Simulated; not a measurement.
# F6NiSn, PBE +U: a self-consistent calculation at fixed positions

Program: an electronic-structure code (development build), plane waves with its own PAW datasets. The cell is a known structure type with other elements put in, then strained and with its atoms displaced. It was generated, and needn't be a real material.

## Input

Lengths are in Å, energies in eV and positions fractional. Keys for the starting density, mixing and convergence are left out.

```yaml
crystal:
  lattice:
    - [2.401671, 4.243419, -0.092661]
    - [-2.575582, 4.343827, 0.028388]
    - [-2.626312, 1.448086, 4.483825]
  atoms:
    - { symbol: F, position: [0.431095, 0.550717, 0.249288] }
    - { symbol: F, position: [0.013899, 0.181446, 0.256711] }
    - { symbol: F, position: [0.803329, 0.757323, 0.257364] }
    - { symbol: F, position: [0.562577, 0.467134, 0.741977] }
    - { symbol: F, position: [0.968935, 0.831006, 0.748885] }
    - { symbol: F, position: [0.198562, 0.223735, 0.748314] }
    - { symbol: Ni, position: [0.4832, 0.013959, 0.489782] }
    - { symbol: Sn, position: [0.992606, 0.009154, 0.992453] }
kpoints:
  mp_grid: { grid: [5, 5, 4], shift: [0.0, 0.5, 0.0] }
magnetization:
  spin_polarized: true
scf:
  occupations: { method: fermi_dirac }
hamiltonian:
  pseudopotentials: { kind: paw }
  xc: pbe
  hubbard:
    projectors: all-electron-ortho-atomic
    sites: [{ species: Ni, l: d, u_eff: 4.13 }]
basis:
  ecutwfc: 420
```

## Result

- Free energy: -16712.4268 eV per cell, -2089.0533 eV per atom (its zero depends on the PAW datasets)
- Energy extrapolated to zero smearing: -16712.4268 eV per cell
- Valence electrons: 74
- k-points at the start of the run: 51
- Spin: collinear
- Total spin moment of the cell: about 2.0 μB

Electrons near each atom are the smooth valence density's integral over a sphere (radii in Å: F 0.96, Ni 1.38, Sn 1.40). The spheres may overlap, only waves up to 11 Å⁻¹ are summed, and the values aren't ionic charges. The spin moments are the program's own, from other spheres that don't overlap.

| Atom | Electrons | Spin moment, μB |
|---|---|---|
| F 1 | 6.75 | 0.03 |
| F 2 | 6.72 | 0.03 |
| F 3 | 6.71 | 0.03 |
| F 4 | 6.76 | 0.02 |
| F 5 | 6.74 | 0.02 |
| F 6 | 6.75 | 0.02 |
| Ni 7 | 16.70 | 1.77 |
| Sn 8 | 13.19 | 0.00 |

Eigenvalues of the Hubbard occupation matrices (spin up; spin down):

- Ni 7 3d: 1.00 1.00 1.00 1.00 1.00; 0.08 0.10 1.00 1.00 1.00

Long-wave Fourier components of the smooth valence density, as the integral over the cell of the density times exp(-iG·r), in electrons:

| h k l | d, Å | Re | Im |
|---|---|---|---|
| 0 0 1 | 4.430 | -5.92 | -0.50 |
| 0 1 1 | 4.203 | -0.41 | 1.31 |
| 1 1 0 | 4.103 | -0.07 | -1.35 |
| 1 0 0 | 3.970 | -0.15 | -0.70 |
| 1 0 -1 | 3.650 | 18.5 | 0.52 |
| 0 1 0 | 3.599 | 18.5 | -1.24 |
| 1 1 1 | 3.578 | 18.7 | 1.71 |
| 0 1 2 | 2.692 | 23.9 | 1.06 |
| 1 1 -1 | 2.648 | 23.5 | -0.88 |
| 1 0 1 | 2.551 | 22.9 | 2.29 |
| 1 2 1 | 2.524 | 5.39 | -0.80 |
| 1 -1 -1 | 2.485 | 6.44 | 0.67 |
| 2 1 0 | 2.436 | 5.67 | 1.66 |
| 1 0 -2 | 2.302 | -8.68 | -1.20 |

This state isn't known to be the ground state.
